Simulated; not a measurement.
# Cl8Zr2, a composed functional: a self-consistent calculation at fixed positions

Program: an electronic-structure code (development build), plane waves with its own PAW datasets. The cell is strained, with displaced atoms. It was generated, and needn't be a real material.

## Input

Lengths are in Å, energies in eV and positions fractional. Keys for the starting density, mixing and convergence are left out.

```yaml
crystal:
  lattice:
    - [6.499926, -0.002418, 0.030268]
    - [-0.002816, 7.549754, -0.001581]
    - [-2.084764, -0.000475, 6.020081]
  atoms:
    - { symbol: Cl, position: [0.225974, 0.106803, 0.999924] }
    - { symbol: Cl, position: [0.785488, 0.108053, 0.510504] }
    - { symbol: Cl, position: [0.794508, 0.892984, 0.001763] }
    - { symbol: Cl, position: [0.219771, 0.879387, 0.500478] }
    - { symbol: Zr, position: [0.020825, 0.162091, 0.267272] }
    - { symbol: Zr, position: [0.002787, 0.83751, 0.739845] }
    - { symbol: Cl, position: [0.763475, 0.366147, 0.034536] }
    - { symbol: Cl, position: [0.256455, 0.348105, 0.47842] }
    - { symbol: Cl, position: [0.264134, 0.636136, 0.988307] }
    - { symbol: Cl, position: [0.75537, 0.616406, 0.535268] }
kpoints:
  mp_grid: { grid: [2, 2, 2], shift: [0, 0, 0] }
magnetization:
  spin_polarized: false
scf:
  occupations: { method: methfessel_paxton, width: 0.0861 }
hamiltonian:
  pseudopotentials: { kind: paw }
  xc: { preset: r2scan0, exx: 0.187 }
basis:
  ecutwfc: 500
```

## Result

The hybrid ran on the mesh above. Its free energy and density were then corrected to a 3×3×3 mesh, by adding the change that an r2SCAN run showed between the two meshes.

- Free energy: -17076.8959 eV per cell, -1707.6896 eV per atom (its zero depends on the PAW datasets)
- Valence electrons: 80
- k-points at the start of the run: 8
- Spin: not polarised

Electrons near each atom are the smooth valence density's integral over a sphere (radii in Å: Cl 1.28, Zr 1.40). The spheres may overlap, only waves up to 11 Å⁻¹ are summed, and the values aren't ionic charges.

| Atom | Electrons |
|---|---|
| Cl 1 | 6.27 |
| Cl 2 | 6.27 |
| Cl 3 | 6.27 |
| Cl 4 | 6.30 |
| Zr 5 | 9.98 |
| Zr 6 | 9.83 |
| Cl 7 | 6.22 |
| Cl 8 | 6.33 |
| Cl 9 | 6.21 |
| Cl 10 | 6.22 |

Long-wave Fourier components of the smooth valence density, as the integral over the cell of the density times exp(-iG·r), in electrons:

| h k l | d, Å | Re | Im |
|---|---|---|---|
| 0 1 0 | 7.550 | 13.2 | -0.44 |
| 1 0 0 | 6.152 | 23.9 | -1.53 |
| 0 0 1 | 6.030 | -1.37 | 0.03 |
| 1 0 -1 | 5.233 | 0.22 | -0.17 |
| 1 -1 0 | 4.771 | 12.4 | -1.49 |
| 1 1 0 | 4.767 | 11.8 | -1.50 |
| 0 1 -1 | 4.712 | 15.9 | 0.67 |
| 0 1 1 | 4.710 | -16.9 | 1.24 |
| 1 -1 -1 | 4.301 | -15.9 | 1.15 |
| 1 1 -1 | 4.300 | 15.6 | -0.28 |
| 0 2 0 | 3.775 | -5.56 | -0.23 |
| 1 0 1 | 3.744 | -2.49 | 0.03 |
| 1 -1 1 | 3.355 | 8.03 | 0.24 |
| 1 1 1 | 3.353 | -9.67 | 0.89 |

This state isn't known to be the ground state.
